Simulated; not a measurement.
# WCu2S4, PBE: a self-consistent calculation at fixed positions

Program: an electronic-structure code (development build), plane waves with its own PAW datasets. The cell is strained, with displaced atoms. It was generated, and needn't be a real material.

## Input

Lengths are in Å, energies in eV and positions fractional. Keys for the starting density, mixing and convergence are left out.

```yaml
crystal:
  lattice:
    - [0.008677, 5.34228, -0.011045]
    - [5.368985, 0.008677, -0.012365]
    - [2.700266, 2.685692, -4.980718]
  atoms:
    - { symbol: W, position: [0.009354, 0.004218, 0.00448], spin: 1, spin_axis: [-0.55118, 0.01696, 0.83421] }
    - { symbol: Cu, position: [0.014714, 0.506191, 0.986071], spin: 1, spin_axis: [-0.9892, -0.14624, 0.01005] }
    - { symbol: Cu, position: [0.525262, 0.014804, 0.988398], spin: 1, spin_axis: [0.00537, 0.95929, 0.28238] }
    - { symbol: S, position: [0.343853, 0.374794, 0.748613] }
    - { symbol: S, position: [0.623637, 0.145867, 0.256341] }
    - { symbol: S, position: [0.873186, 0.84169, 0.815941] }
    - { symbol: S, position: [0.083422, 0.599581, 0.257655] }
kpoints:
  mp_grid: { grid: [4, 4, 4], shift: [0.5, 0.0, 0.0] }
magnetization:
  noncollinear: true
  spin_orbit: false
scf:
  occupations: { method: cold, width: 0.0167 }
hamiltonian:
  pseudopotentials: { kind: paw }
  xc: pbe
basis:
  ecutwfc: 420
```

## Result

- Free energy: -27244.6025 eV per cell, -3892.0861 eV per atom (its zero depends on the PAW datasets)
- Energy extrapolated to zero smearing: -27244.6025 eV per cell
- Valence electrons: 76
- k-points at the start of the run: 64
- Spin: spinor wavefunctions, with every site's spin moment under 0.01 μB

Electrons near each atom are the smooth valence density's integral over a sphere (radii in Å: W 1.40, Cu 1.40, S 1.32). The spheres may overlap, only waves up to 11 Å⁻¹ are summed, and the values aren't ionic charges.

| Atom | Electrons |
|---|---|
| W 1 | 13.20 |
| Cu 2 | 19.66 |
| Cu 3 | 18.86 |
| S 4 | 5.73 |
| S 5 | 5.40 |
| S 6 | 6.04 |
| S 7 | 5.54 |

Long-wave Fourier components of the smooth valence density, as its integral over the cell times exp(-iG·r), in electrons:

| h k l | d, Å | Re | Im |
|---|---|---|---|
| 0 0 1 | 4.969 | 45.9 | 2.01 |
| 0 1 1 | 4.733 | 10.4 | -0.26 |
| 0 1 0 | 4.715 | 8.84 | -1.51 |
| 1 0 1 | 4.713 | 13.2 | 1.42 |
| 1 0 0 | 4.697 | 11.8 | 0.87 |
| 1 1 1 | 3.793 | -22.5 | 3.20 |
| 1 -1 0 | 3.781 | -22.6 | 0.75 |
| 1 1 2 | 3.024 | -22.4 | -9.92 |
| 1 -1 -1 | 3.009 | -19.6 | -6.37 |
| 1 -1 1 | 3.008 | -21.2 | 8.95 |
| 1 1 0 | 3.006 | -23.1 | 15.1 |
| 0 1 2 | 2.825 | 6.70 | 0.04 |
| 1 0 2 | 2.821 | 5.25 | 2.27 |
| 0 1 -1 | 2.813 | 7.75 | 0.19 |

This state isn't known to be the ground state.
